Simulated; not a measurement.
# K2Zn2As2, PBE: a self-consistent calculation at fixed positions

Program: an electronic-structure code (development build), plane waves with its own PAW datasets. The cell matches entry 7221178 of the Crystallography Open Database, at 1.002 times its volume per atom.

## Input

Lengths are in Å, energies in eV and positions fractional. Keys for the starting density, mixing and convergence are left out.

```yaml
crystal:
  lattice:
    - [4.232869, 0.0, 0.0]
    - [-2.116435, 3.665775, 0.0]
    - [0.0, 0.0, 10.240942]
  atoms:
    - { symbol: K, position: [0.0, 0.0, 0.0] }
    - { symbol: K, position: [0.0, 0.0, 0.5] }
    - { symbol: Zn, position: [0.3333, 0.6667, 0.75] }
    - { symbol: Zn, position: [0.6666, 0.3333, 0.25] }
    - { symbol: As, position: [0.3333, 0.6667, 0.25] }
    - { symbol: As, position: [0.6666, 0.3333, 0.75] }
kpoints:
  mp_grid: { grid: [5, 5, 2], shift: [0.0, 0.0, 0.0] }
magnetization:
  spin_polarized: false
scf:
  occupations: { method: fermi_dirac, width: 0.0223 }
  lower_state_search: "off"
hamiltonian:
  pseudopotentials: { kind: paw }
  xc: pbe
basis:
  ecutwfc: 420
```

## Result

- Free energy: -19428.7040 eV per cell, -3238.1173 eV per atom (its zero depends on the PAW datasets)
- Energy extrapolated to zero smearing: -19428.7040 eV per cell
- Valence electrons: 72
- k-points at the start of the run: 18
- Spin: not polarised

Electrons near each atom are the smooth valence density's integral over a sphere (radii in Å: K 1.40, Zn 1.40, As 1.40). The spheres may overlap, only waves up to 11 Å⁻¹ are summed, and the values aren't ionic charges.

| Atom | Electrons |
|---|---|
| K 1 | 7.84 |
| K 2 | 7.84 |
| Zn 3 | 11.36 |
| Zn 4 | 11.36 |
| As 5 | 14.18 |
| As 6 | 14.18 |

Long-wave Fourier components of the smooth valence density, as its integral over the cell times exp(-iG·r), in electrons:

| h k l | d, Å | Re | Im |
|---|---|---|---|
| 0 0 2 | 5.120 | -32.7 | 0.00 |
| 0 1 0 | 3.666 | -8.85 | 0.00 |
| 1 -1 0 | 3.666 | -8.86 | -0.01 |
| 1 0 0 | 3.666 | -8.86 | -0.01 |
| 0 1 1 | 3.451 | 3.51 | 0.00 |
| 0 1 -1 | 3.451 | -3.51 | 0.00 |
| 1 0 1 | 3.451 | -3.51 | 0.00 |
| 1 0 -1 | 3.451 | 3.51 | 0.00 |
| 1 -1 1 | 3.451 | 3.51 | 0.00 |
| 1 -1 -1 | 3.451 | -3.51 | 0.00 |
| 0 1 2 | 2.981 | 28.5 | 0.00 |
| 0 1 -2 | 2.981 | 28.5 | 0.00 |
| 1 0 2 | 2.981 | 28.5 | 0.01 |
| 1 0 -2 | 2.981 | 28.5 | 0.01 |

This state isn't known to be the ground state.
